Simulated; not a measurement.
# SrY2Bi2, a composed functional: a self-consistent calculation at fixed positions

Program: an electronic-structure code (development build), plane waves with its own PAW datasets. The cell is a known structure type with other elements put in, at an estimated volume, with no exact symmetry. It was generated, and needn't be a real material.

## Input

Lengths are in Å, energies in eV and positions fractional. Keys for the starting density, mixing and convergence are left out.

```yaml
crystal:
  lattice:
    - [2.43757387, 4.20058235, -0.01497078]
    - [-2.41503592, 4.18757027, -0.03597032]
    - [0.03488193, -0.04885354, 7.97357212]
  atoms:
    - { symbol: Sr, position: [0.015936, 0.955875, 0.02178] }
    - { symbol: "Y", position: [0.387051, 0.235027, 0.610712] }
    - { symbol: "Y", position: [0.707404, 0.627309, 0.367148] }
    - { symbol: Bi, position: [0.258226, 0.361102, 0.205669] }
    - { symbol: Bi, position: [0.651956, 0.633226, 0.684027] }
kpoints:
  mp_grid: { grid: [3, 3, 1], shift: [0, 0, 0] }
magnetization:
  spin_polarized: false
scf:
  occupations: { method: fermi_dirac }
hamiltonian:
  pseudopotentials: { kind: paw }
  xc: { exchange: pbesol, correlation: pbesol, exx: { coeff: 0.069 } }
basis:
  ecutwfc: 420
```

## Result

The hybrid ran on the mesh above. Its free energy and density were then corrected to a 4×4×3 mesh, by adding the change that a PBEsol run showed between the two meshes.

- Free energy: -35604.6870 eV per cell, -7120.9374 eV per atom (its zero depends on the PAW datasets)
- Valence electrons: 62
- k-points at the start of the run: 5
- Spin: not polarised

Electrons near each atom are the smooth valence density's integral over a sphere (radii in Å: Sr 1.40, Y 1.40, Bi 1.40). The spheres may overlap, only waves up to 11 Å⁻¹ are summed, and the values aren't ionic charges.

| Atom | Electrons |
|---|---|
| Sr 1 | 8.07 |
| Y 2 | 9.08 |
| Y 3 | 9.19 |
| Bi 4 | 13.21 |
| Bi 5 | 13.36 |

Long-wave Fourier components of the smooth valence density, as its integral over the cell times exp(-iG·r), in electrons:

| h k l | d, Å | Re | Im |
|---|---|---|---|
| 0 0 1 | 7.973 | -7.09 | -2.85 |
| 1 0 0 | 4.210 | -7.71 | -0.26 |
| 1 1 0 | 4.194 | -12.7 | -3.23 |
| 0 1 0 | 4.190 | -12.1 | -0.46 |
| 0 0 2 | 3.986 | -9.09 | -14.6 |
| 1 1 -1 | 3.731 | 2.06 | 3.40 |
| 0 1 -1 | 3.730 | 14.9 | -4.68 |
| 1 0 1 | 3.725 | 3.29 | -14.9 |
| 1 0 -1 | 3.721 | 22.1 | -0.02 |
| 1 1 1 | 3.693 | 18.4 | 10.5 |
| 0 1 1 | 3.688 | 2.81 | 1.41 |
| 0 1 -2 | 2.908 | 19.3 | -0.20 |
| 1 1 -2 | 2.907 | 4.44 | -1.65 |
| 1 0 2 | 2.897 | -0.69 | 5.56 |

This state isn't known to be the ground state.
